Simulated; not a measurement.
# Sb2P2O10, r2SCAN: a self-consistent calculation at fixed positions

Program: an electronic-structure code (development build), plane waves with its own PAW datasets. The cell matches entry 1530584 of the Crystallography Open Database, at 1.014 times its volume per atom.

## Input

Lengths are in Å, energies in eV and positions fractional. Keys for the starting density, mixing and convergence are left out.

```yaml
crystal:
  lattice:
    - [3.41140488, 4.03531372, 0.0]
    - [3.41140488, -4.03531372, 0.0]
    - [3.09212632, 0.0, -6.36796918]
  atoms:
    - { symbol: Sb, position: [0.0, 0.0, 0.0] }
    - { symbol: Sb, position: [0.0, 0.0, 0.5] }
    - { symbol: P, position: [0.3348, 0.6652, 0.75] }
    - { symbol: P, position: [0.6652, 0.3348, 0.25] }
    - { symbol: O, position: [0.8635, 0.3133, 0.3746] }
    - { symbol: O, position: [0.6867, 0.1365, 0.1254] }
    - { symbol: O, position: [0.1365, 0.6867, 0.6254] }
    - { symbol: O, position: [0.3133, 0.8635, 0.8746] }
    - { symbol: O, position: [0.6288, 0.7408, 0.5988] }
    - { symbol: O, position: [0.2592, 0.3712, 0.9012] }
    - { symbol: O, position: [0.3712, 0.2592, 0.4012] }
    - { symbol: O, position: [0.7408, 0.6288, 0.0988] }
    - { symbol: O, position: [0.9105, 0.0895, 0.75] }
    - { symbol: O, position: [0.0895, 0.9105, 0.25] }
kpoints:
  mp_grid: { grid: [4, 4, 3], shift: [0.0, 0.0, 0.0] }
magnetization:
  spin_polarized: false
scf:
  occupations: { method: fermi_dirac, width: 0.01 }
  lower_state_search: "off"
hamiltonian:
  pseudopotentials: { kind: paw }
  xc: r2scan
basis:
  ecutwfc: 500
```

## Result

- Free energy: -20203.5430 eV per cell, -1443.1102 eV per atom (its zero depends on the PAW datasets)
- Energy extrapolated to zero smearing: -20203.5430 eV per cell
- Valence electrons: 100
- k-points at the start of the run: 17
- Spin: not polarised

Electrons near each atom are the smooth valence density's integral over a sphere (radii in Å: Sb 1.40, P 1.39, O 0.95). The spheres may overlap, only waves up to 11 Å⁻¹ are summed, and the values aren't ionic charges.

| Atom | Electrons |
|---|---|
| Sb 1 | 13.89 |
| Sb 2 | 13.89 |
| P 3 | 9.71 |
| P 4 | 9.71 |
| O 5 | 5.96 |
| O 6 | 5.96 |
| O 7 | 5.96 |
| O 8 | 5.96 |
| O 9 | 5.99 |
| O 10 | 5.99 |
| O 11 | 5.99 |
| O 12 | 5.99 |
| O 13 | 5.84 |
| O 14 | 5.84 |

Long-wave Fourier components of the smooth valence density, as its integral over the cell times exp(-iG·r), in electrons:

| h k l | d, Å | Re | Im |
|---|---|---|---|
| 0 1 0 | 4.885 | 23.9 | 0.00 |
| 1 0 0 | 4.885 | 23.9 | 0.00 |
| 0 1 1 | 4.756 | -11.3 | 0.00 |
| 1 0 1 | 4.756 | 11.3 | 0.00 |
| 1 -1 0 | 4.035 | 19.0 | 0.00 |
| 1 -1 1 | 3.409 | -15.0 | 0.00 |
| 1 -1 -1 | 3.409 | 15.0 | 0.00 |
| 0 1 -1 | 3.354 | 13.0 | 0.00 |
| 1 0 -1 | 3.354 | -13.0 | 0.00 |
| 0 1 2 | 3.230 | 26.4 | 0.00 |
| 1 0 2 | 3.230 | 26.4 | 0.00 |
| 0 0 2 | 3.184 | 11.1 | 0.00 |
| 1 1 0 | 3.069 | 25.4 | 0.00 |
| 1 1 2 | 2.943 | 4.81 | 0.00 |

This state isn't known to be the ground state.
